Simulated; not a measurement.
# Cs8H16Mg4B, r2SCAN: a self-consistent calculation at fixed positions

Program: an electronic-structure code (development build), plane waves with its own PAW datasets. The cell is a crystal's, with a point defect. It was generated, and needn't be a real material.

## Input

Lengths are in Å, energies in eV and positions fractional. Keys for the starting density, mixing and convergence are left out.

```yaml
crystal:
  lattice:
    - [2.104371, 2.304964, 7.441921]
    - [8.733389, -0.052828, -0.07706]
    - [4.313867, 8.616181, 0.146034]
  atoms:
    - { symbol: Cs, position: [0.715158, 0.159375, 0.321799] }
    - { symbol: Cs, position: [0.715712, 0.661244, 0.320443] }
    - { symbol: Cs, position: [0.716662, 0.409819, 0.82131] }
    - { symbol: Cs, position: [0.715553, 0.910851, 0.820767] }
    - { symbol: Cs, position: [0.282295, 0.088304, 0.179152] }
    - { symbol: Cs, position: [0.283269, 0.588361, 0.178422] }
    - { symbol: Cs, position: [0.285532, 0.341132, 0.678285] }
    - { symbol: Cs, position: [0.283064, 0.8406, 0.679767] }
    - { symbol: H, position: [0.003252, 0.375952, 0.248344] }
    - { symbol: H, position: [0.001254, 0.876645, 0.249868] }
    - { symbol: H, position: [0.999571, 0.12553, 0.74956] }
    - { symbol: H, position: [0.999501, 0.625617, 0.747996] }
    - { symbol: H, position: [0.998921, 0.249363, 0.000565] }
    - { symbol: H, position: [0.000607, 0.751791, 0.998534] }
    - { symbol: H, position: [0.001218, 0.00097, 0.499096] }
    - { symbol: H, position: [0.00201, 0.501068, 0.497352] }
    - { symbol: Mg, position: [0.999524, 0.999904, 0.000172] }
    - { symbol: Mg, position: [0.000578, 0.501103, 0.999933] }
    - { symbol: Mg, position: [0.001245, 0.249103, 0.498395] }
    - { symbol: Mg, position: [0.999556, 0.749744, 0.501294] }
    - { symbol: H, position: [0.274661, 0.46746, 0.932469] }
    - { symbol: H, position: [0.275471, 0.965744, 0.931131] }
    - { symbol: H, position: [0.27251, 0.216089, 0.433601] }
    - { symbol: H, position: [0.274875, 0.715816, 0.430878] }
    - { symbol: H, position: [0.724605, 0.284397, 0.569065] }
    - { symbol: H, position: [0.726171, 0.783369, 0.569947] }
    - { symbol: H, position: [0.726912, 0.035408, 0.067428] }
    - { symbol: H, position: [0.726714, 0.534321, 0.067789] }
    - { symbol: B, position: [0.992388, 0.092584, 0.447399] }
kpoints:
  mp_grid: { grid: [3, 3, 3], shift: [0.0, 0.0, 0.0] }
magnetization:
  spin_polarized: false
scf:
  occupations: { method: fermi_dirac }
  lower_state_search: "off"
hamiltonian:
  pseudopotentials: { kind: paw }
  xc: r2scan
basis:
  ecutwfc: 500
```

## Result

- Free energy: -53598.9268 eV per cell, -1848.2389 eV per atom (its zero depends on the PAW datasets)
- Energy extrapolated to zero smearing: -53598.8605 eV per cell
- Valence electrons: 131
- k-points at the start of the run: 14
- Spin: not polarised

Electrons near each atom are the smooth valence density's integral over a sphere (radii in Å: Cs 1.40, H 0.66, Mg 1.40, B 1.15). The spheres may overlap, only waves up to 11 Å⁻¹ are summed, and the values aren't ionic charges.

| Atom | Electrons |
|---|---|
| Cs 1 | 6.72 |
| Cs 2 | 6.71 |
| Cs 3 | 6.71 |
| Cs 4 | 6.71 |
| Cs 5 | 6.72 |
| Cs 6 | 6.71 |
| Cs 7 | 6.71 |
| Cs 8 | 6.71 |
| H 9 | 0.63 |
| H 10 | 0.64 |
| H 11 | 0.64 |
| H 12 | 0.64 |
| H 13 | 0.64 |
| H 14 | 0.64 |
| H 15 | 1.27 |
| H 16 | 0.64 |
| Mg 17 | 8.84 |
| Mg 18 | 8.84 |
| Mg 19 | 9.64 |
| Mg 20 | 8.84 |
| H 21 | 0.64 |
| H 22 | 0.63 |
| H 23 | 0.62 |
| H 24 | 0.63 |
| H 25 | 0.62 |
| H 26 | 0.64 |
| H 27 | 0.64 |
| H 28 | 0.64 |
| B 29 | 3.56 |

Long-wave Fourier components of the smooth valence density, as the integral over the cell of the density times exp(-iG·r), in electrons:

| h k l | d, Å | Re | Im |
|---|---|---|---|
| 0 0 1 | 8.198 | -2.48 | -1.00 |
| 0 1 0 | 7.797 | 2.28 | -1.54 |
| 1 0 0 | 7.409 | 34.3 | 0.04 |
| 0 1 1 | 7.211 | -2.74 | 0.85 |
| 1 0 1 | 6.643 | -2.35 | -1.12 |
| 1 1 1 | 6.502 | -2.56 | 0.71 |
| 1 1 0 | 5.652 | 2.08 | -1.13 |
| 1 -1 0 | 5.128 | 1.93 | 1.58 |
| 0 1 -1 | 4.799 | -1.20 | 2.06 |
| 1 0 -1 | 4.793 | -2.09 | 0.86 |
| 1 1 2 | 4.675 | 2.48 | 0.43 |
| 1 -1 -1 | 4.418 | -2.52 | -0.70 |
| 0 1 2 | 4.395 | 2.33 | 0.24 |
| 1 -1 1 | 4.281 | -0.99 | -1.92 |

This state isn't known to be the ground state.
